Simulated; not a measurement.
# BiN2, a composed functional: a self-consistent calculation at fixed positions

Program: an electronic-structure code (development build), plane waves with its own PAW datasets. The system is an isolated atom, molecule or cluster in a periodic box.

## Input

Lengths are in Å, energies in eV and positions fractional. Keys for the starting density, mixing and convergence are left out.

```yaml
crystal:
  lattice:
    - [11.318402, 0.0, 0.0]
    - [0.0, 8.929613, 0.0]
    - [0.0, 0.0, 9.11534]
  atoms:
    - { symbol: Bi, position: [0.484407011, 0.489795094, 0.550336836] }
    - { symbol: "N", position: [0.637861196, 0.540984263, 0.477735609] }
    - { symbol: "N", position: [0.362138804, 0.459015737, 0.449663164] }
kpoints:
  mp_grid: { grid: [1, 1, 1], shift: [0.0, 0.0, 0.0] }
magnetization:
  spin_polarized: true
scf:
  occupations: { method: fermi_dirac }
hamiltonian:
  pseudopotentials: { kind: paw }
  xc: { exchange: r2scan, correlation: pbe }
basis:
  ecutwfc: 500
```

## Result

- Free energy: -13167.6695 eV per cell, -4389.2232 eV per atom (its zero depends on the PAW datasets)
- Energy extrapolated to zero smearing: -13167.6671 eV per cell
- Valence electrons: 25
- k-points at the start of the run: 1
- Spin: collinear
- Total spin moment of the cell: about 1.0 μB

Electrons near each atom are the smooth valence density's integral over a sphere (radii in Å: Bi 1.40, N 1.02). The spheres may overlap, only waves up to 11 Å⁻¹ are summed, and the values aren't ionic charges. The spin moments are the program's own, from other spheres that don't overlap.

| Atom | Electrons | Spin moment, μB |
|---|---|---|
| Bi 1 | 13.77 | 0.01 |
| N 2 | 4.55 | 0.70 |
| N 3 | 4.97 | 0.17 |

Long-wave Fourier components of the smooth valence density, as its integral over the cell times exp(-iG·r), in electrons:

| h k l | d, Å | Re | Im |
|---|---|---|---|
| 1 0 0 | 11.318 | -20.2 | -1.36 |
| 0 0 1 | 9.115 | -22.5 | 1.82 |
| 0 1 0 | 8.930 | -23.0 | -0.87 |
| 1 0 1 | 7.099 | 17.8 | -1.43 |
| 1 0 -1 | 7.099 | 18.4 | 3.55 |
| 1 1 0 | 7.011 | 16.6 | 2.08 |
| 1 -1 0 | 7.011 | 20.6 | 0.47 |
| 0 1 1 | 6.379 | 20.7 | -1.03 |
| 0 1 -1 | 6.379 | 20.7 | 2.47 |
| 2 0 0 | 5.659 | 9.95 | 2.29 |
| 1 1 1 | 5.557 | -14.7 | 1.05 |
| 1 1 -1 | 5.557 | -15.0 | -4.42 |
| 1 -1 1 | 5.557 | -18.2 | 1.66 |
| 1 -1 -1 | 5.557 | -18.9 | -2.31 |

This state isn't known to be the ground state.
